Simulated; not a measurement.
# SrScTe2, r2SCAN: a self-consistent calculation at fixed positions

Program: an electronic-structure code (development build), plane waves with its own PAW datasets. The cell is a known structure type with other elements put in, at an estimated volume, with no exact symmetry. It was generated, and needn't be a real material.

## Input

Lengths are in Å, energies in eV and positions fractional. Keys for the starting density, mixing and convergence are left out.

```yaml
crystal:
  lattice:
    - [4.36757155, 0.04678784, -0.06710527]
    - [-2.14326683, 3.73510543, 0.03418512]
    - [-2.28967641, 1.23073914, 7.7539794]
  atoms:
    - { symbol: Sr, position: [0.97585, 0.00394, 0.998395] }
    - { symbol: Sc, position: [0.481545, 0.513196, 0.516941] }
    - { symbol: Te, position: [0.225432, 0.676174, 0.705561] }
    - { symbol: Te, position: [0.704681, 0.187272, 0.286366] }
kpoints:
  mp_grid: { grid: [5, 5, 3], shift: [0.5, 0.0, 0.5] }
magnetization:
  spin_polarized: false
scf:
  occupations: { method: methfessel_paxton, width: 0.0255 }
  lower_state_search: "off"
hamiltonian:
  pseudopotentials: { kind: paw }
  xc: r2scan
basis:
  ecutwfc: 500
```

## Result

- Free energy: -19690.9306 eV per cell, -4922.7326 eV per atom (its zero depends on the PAW datasets)
- Energy extrapolated to zero smearing: -19690.9306 eV per cell
- Valence electrons: 53
- k-points at the start of the run: 38
- Spin: not polarised

Electrons near each atom are the smooth valence density's integral over a sphere (radii in Å: Sr 1.40, Sc 1.40, Te 1.40). The spheres may overlap, only waves up to 11 Å⁻¹ are summed, and the values aren't ionic charges.

| Atom | Electrons |
|---|---|
| Sr 1 | 8.02 |
| Sc 2 | 9.50 |
| Te 3 | 14.33 |
| Te 4 | 14.24 |

Long-wave Fourier components of the smooth valence density, as its integral over the cell times exp(-iG·r), in electrons:

| h k l | d, Å | Re | Im |
|---|---|---|---|
| 0 0 1 | 7.718 | -8.61 | 0.92 |
| 0 0 2 | 3.859 | -6.78 | -2.49 |
| 1 0 0 | 3.744 | -3.11 | -0.30 |
| 0 1 0 | 3.709 | -2.31 | 0.16 |
| 1 -1 -1 | 3.708 | 6.16 | -3.09 |
| 1 0 -1 | 3.648 | -7.89 | -1.63 |
| 0 1 1 | 3.575 | -6.11 | -10.6 |
| 1 -1 0 | 3.531 | -8.57 | 6.88 |
| 1 -1 -2 | 3.180 | 26.6 | -0.74 |
| 0 1 -1 | 3.151 | 29.1 | 7.48 |
| 1 0 1 | 3.145 | 30.0 | 5.50 |
| 1 0 -2 | 2.981 | 8.62 | 0.28 |
| 0 1 2 | 2.919 | 7.01 | 6.20 |
| 1 -1 1 | 2.872 | 0.93 | -0.30 |

This state isn't known to be the ground state.
